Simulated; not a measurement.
# NaLi5Sn4, a composed functional: a self-consistent calculation at fixed positions

Program: an electronic-structure code (development build), plane waves with its own PAW datasets. The cell is disordered. It was generated, and needn't be a real material.

## Input

Lengths are in Å, energies in eV and positions fractional. Keys for the starting density, mixing and convergence are left out.

```yaml
crystal:
  lattice:
    - [5.767151, 1.704774, -0.363025]
    - [-0.336178, 5.737918, 0.147154]
    - [0.042426, 0.24775, 6.773839]
  atoms:
    - { symbol: Na, position: [0.804298, 0.340925, 0.687403] }
    - { symbol: Li, position: [0.117773, 0.859928, 0.667812] }
    - { symbol: Li, position: [0.276611, 0.387681, 0.597714] }
    - { symbol: Sn, position: [0.106115, 0.890873, 0.125902] }
    - { symbol: Sn, position: [0.464443, 0.05518, 0.920745] }
    - { symbol: Li, position: [0.426176, 0.558749, 0.935132] }
    - { symbol: Sn, position: [0.528679, 0.932954, 0.514638] }
    - { symbol: Li, position: [0.709069, 0.217625, 0.230397] }
    - { symbol: Sn, position: [0.151536, 0.367707, 0.195705] }
    - { symbol: Li, position: [0.726067, 0.694317, 0.19406] }
kpoints:
  mp_grid: { grid: [3, 3, 3], shift: [0.5, 0.0, 0.0] }
magnetization:
  spin_polarized: false
scf:
  occupations: { method: methfessel_paxton, width: 0.2571 }
  lower_state_search: "off"
hamiltonian:
  pseudopotentials: { kind: paw }
  xc: { exchange: r2scan, correlation: pbe }
basis:
  ecutwfc: 500
```

## Result

- Free energy: -26667.8930 eV per cell, -2666.7893 eV per atom (its zero depends on the PAW datasets)
- Energy extrapolated to zero smearing: -26667.8948 eV per cell
- Valence electrons: 80
- k-points at the start of the run: 14
- Spin: not polarised

Electrons near each atom are the smooth valence density's integral over a sphere (radii in Å: Na 1.40, Li 1.40, Sn 1.40). The spheres may overlap, only waves up to 11 Å⁻¹ are summed, and the values aren't ionic charges.

| Atom | Electrons |
|---|---|
| Na 1 | 8.22 |
| Li 2 | 2.49 |
| Li 3 | 2.63 |
| Sn 4 | 12.24 |
| Sn 5 | 12.29 |
| Li 6 | 2.72 |
| Sn 7 | 12.20 |
| Li 8 | 2.64 |
| Sn 9 | 12.24 |
| Li 10 | 2.67 |

Long-wave Fourier components of the smooth valence density, as its integral over the cell times exp(-iG·r), in electrons:

| h k l | d, Å | Re | Im |
|---|---|---|---|
| 0 0 1 | 6.754 | 8.42 | -6.09 |
| 1 0 0 | 5.860 | -6.25 | -10.3 |
| 0 1 0 | 5.587 | 15.6 | -6.00 |
| 1 1 0 | 4.602 | -13.2 | -3.25 |
| 1 0 -1 | 4.562 | 17.3 | 2.66 |
| 0 1 1 | 4.469 | 5.98 | 1.08 |
| 1 0 1 | 4.301 | -5.34 | -25.3 |
| 0 1 -1 | 4.157 | -0.78 | -3.69 |
| 1 1 1 | 3.828 | 9.10 | 7.16 |
| 1 1 -1 | 3.779 | -0.62 | 1.94 |
| 1 -1 0 | 3.649 | -16.0 | -1.00 |
| 0 0 2 | 3.377 | -0.46 | -17.3 |
| 1 -1 -1 | 3.331 | 0.22 | 1.50 |
| 1 -1 1 | 3.102 | 10.6 | -21.7 |

This state isn't known to be the ground state.
